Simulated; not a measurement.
# CaF2, r2SCAN: a self-consistent calculation at fixed positions

Program: an electronic-structure code (development build), plane waves with its own PAW datasets. The cell is strained, with displaced atoms. It was generated, and needn't be a real material.

## Input

Lengths are in Å, energies in eV and positions fractional. Keys for the starting density, mixing and convergence are left out.

```yaml
crystal:
  lattice:
    - [-0.001985, 2.726037, 2.708148]
    - [2.685539, 0.005186, 2.700978]
    - [2.738252, 2.77158, -0.047527]
  atoms:
    - { symbol: Ca, position: [0.001994, 0.049752, 0.965902] }
    - { symbol: F, position: [0.33993, 0.164105, 0.197266] }
    - { symbol: F, position: [0.80653, 0.807103, 0.618184] }
kpoints:
  mp_grid: { grid: [6, 6, 6], shift: [0.5, 0.5, 0.5] }
magnetization:
  spin_polarized: false
scf:
  occupations: { method: fermi_dirac }
  lower_state_search: "off"
hamiltonian:
  pseudopotentials: { kind: paw }
  xc: r2scan
basis:
  ecutwfc: 500
```

## Result

- Free energy: -3447.5094 eV per cell, -1149.1698 eV per atom (its zero depends on the PAW datasets)
- Energy extrapolated to zero smearing: -3447.5094 eV per cell
- Valence electrons: 24
- k-points at the start of the run: 108
- Spin: not polarised

Electrons near each atom are the smooth valence density's integral over a sphere (radii in Å: Ca 1.40, F 0.96). The spheres may overlap, only waves up to 11 Å⁻¹ are summed, and the values aren't ionic charges.

| Atom | Electrons |
|---|---|
| Ca 1 | 8.67 |
| F 2 | 6.79 |
| F 3 | 6.78 |

Long-wave Fourier components of the smooth valence density, as its integral over the cell times exp(-iG·r), in electrons:

| h k l | d, Å | Re | Im |
|---|---|---|---|
| 0 0 1 | 3.207 | 3.44 | -0.27 |
| 1 0 0 | 3.137 | 4.79 | 0.44 |
| 1 1 1 | 3.134 | 4.76 | -0.86 |
| 0 1 0 | 3.126 | 10.5 | -1.35 |
| 1 0 1 | 2.746 | -4.76 | -0.14 |
| 1 1 0 | 2.728 | -4.35 | 1.93 |
| 0 1 1 | 2.712 | -2.90 | -6.93 |
| 0 1 -1 | 1.949 | 8.29 | -4.58 |
| 1 1 2 | 1.948 | 8.85 | 5.86 |
| 1 0 -1 | 1.943 | 7.23 | -7.44 |
| 2 1 1 | 1.921 | 10.8 | -2.32 |
| 1 -1 0 | 1.912 | 8.75 | -2.41 |
| 1 2 1 | 1.904 | 9.25 | 0.55 |
| 1 0 2 | 1.671 | 5.10 | 3.39 |

This state isn't known to be the ground state.
